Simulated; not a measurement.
# GeCu2S4Cd, a composed functional: a self-consistent calculation at fixed positions

Program: an electronic-structure code (development build), plane waves with its own PAW datasets. The cell is a known structure type with other elements put in, at an estimated volume. It was generated, and needn't be a real material.

## Input

Lengths are in Å, energies in eV and positions fractional. Keys for the starting density, mixing and convergence are left out.

```yaml
crystal:
  lattice:
    - [0.0, 5.490512, 0.0]
    - [5.490512, 0.0, 0.0]
    - [2.745256, 2.745256, -5.278894]
  atoms:
    - { symbol: Ge, position: [0.5, 0.5, 0.0] }
    - { symbol: Cu, position: [0.25, 0.75, 0.5] }
    - { symbol: Cu, position: [0.75, 0.25, 0.5] }
    - { symbol: S, position: [0.4042, 0.4042, 0.7326] }
    - { symbol: S, position: [0.5958, 0.1368, 0.2674] }
    - { symbol: S, position: [0.8632, 0.8632, 0.7326] }
    - { symbol: S, position: [0.1368, 0.5958, 0.2674] }
    - { symbol: Cd, position: [0.0, 0.0, 0.0] }
kpoints:
  mp_grid: { grid: [4, 4, 4], shift: [0.0, 0.0, 0.5] }
magnetization:
  spin_polarized: false
scf:
  occupations: { method: fermi_dirac }
  lower_state_search: "off"
hamiltonian:
  pseudopotentials: { kind: paw }
  xc:
    exchange: { pbe: { weight: 1.0, kappa: 0.915, mu: 0.1459 } }
    correlation: { pbe: { weight: 1.0, beta: 0.0812 } }
basis:
  ecutwfc: 420
```

## Result

- Free energy: -29175.9126 eV per cell, -3646.9891 eV per atom (its zero depends on the PAW datasets)
- Energy extrapolated to zero smearing: -29175.9115 eV per cell
- Valence electrons: 96
- k-points at the start of the run: 11
- Spin: not polarised

Electrons near each atom are the smooth valence density's integral over a sphere (radii in Å: Ge 1.40, Cu 1.40, S 1.32, Cd 1.40). The spheres may overlap, only waves up to 11 Å⁻¹ are summed, and the values aren't ionic charges.

| Atom | Electrons |
|---|---|
| Ge 1 | 13.27 |
| Cu 2 | 18.80 |
| Cu 3 | 18.80 |
| S 4 | 5.43 |
| S 5 | 5.43 |
| S 6 | 5.43 |
| S 7 | 5.43 |
| Cd 8 | 18.81 |

Long-wave Fourier components of the smooth valence density, as the integral over the cell of the density times exp(-iG·r), in electrons:

| h k l | d, Å | Re | Im |
|---|---|---|---|
| 0 0 1 | 5.279 | -7.23 | 0.00 |
| 0 1 0 | 4.871 | 3.60 | 0.00 |
| 0 1 1 | 4.871 | 3.60 | 0.00 |
| 1 0 0 | 4.871 | 3.60 | 0.00 |
| 1 0 1 | 4.871 | 3.60 | 0.00 |
| 1 1 1 | 3.882 | -5.62 | 0.00 |
| 1 -1 0 | 3.882 | -5.62 | 0.00 |
| 1 1 0 | 3.128 | 53.2 | 10.9 |
| 1 1 2 | 3.128 | 53.2 | -10.9 |
| 1 -1 1 | 3.128 | 53.2 | 10.9 |
| 1 -1 -1 | 3.128 | 53.2 | -10.9 |
| 0 1 2 | 2.963 | 4.97 | 0.00 |
| 0 1 -1 | 2.963 | 4.97 | 0.00 |
| 1 0 2 | 2.963 | 4.97 | 0.00 |

This state isn't known to be the ground state.
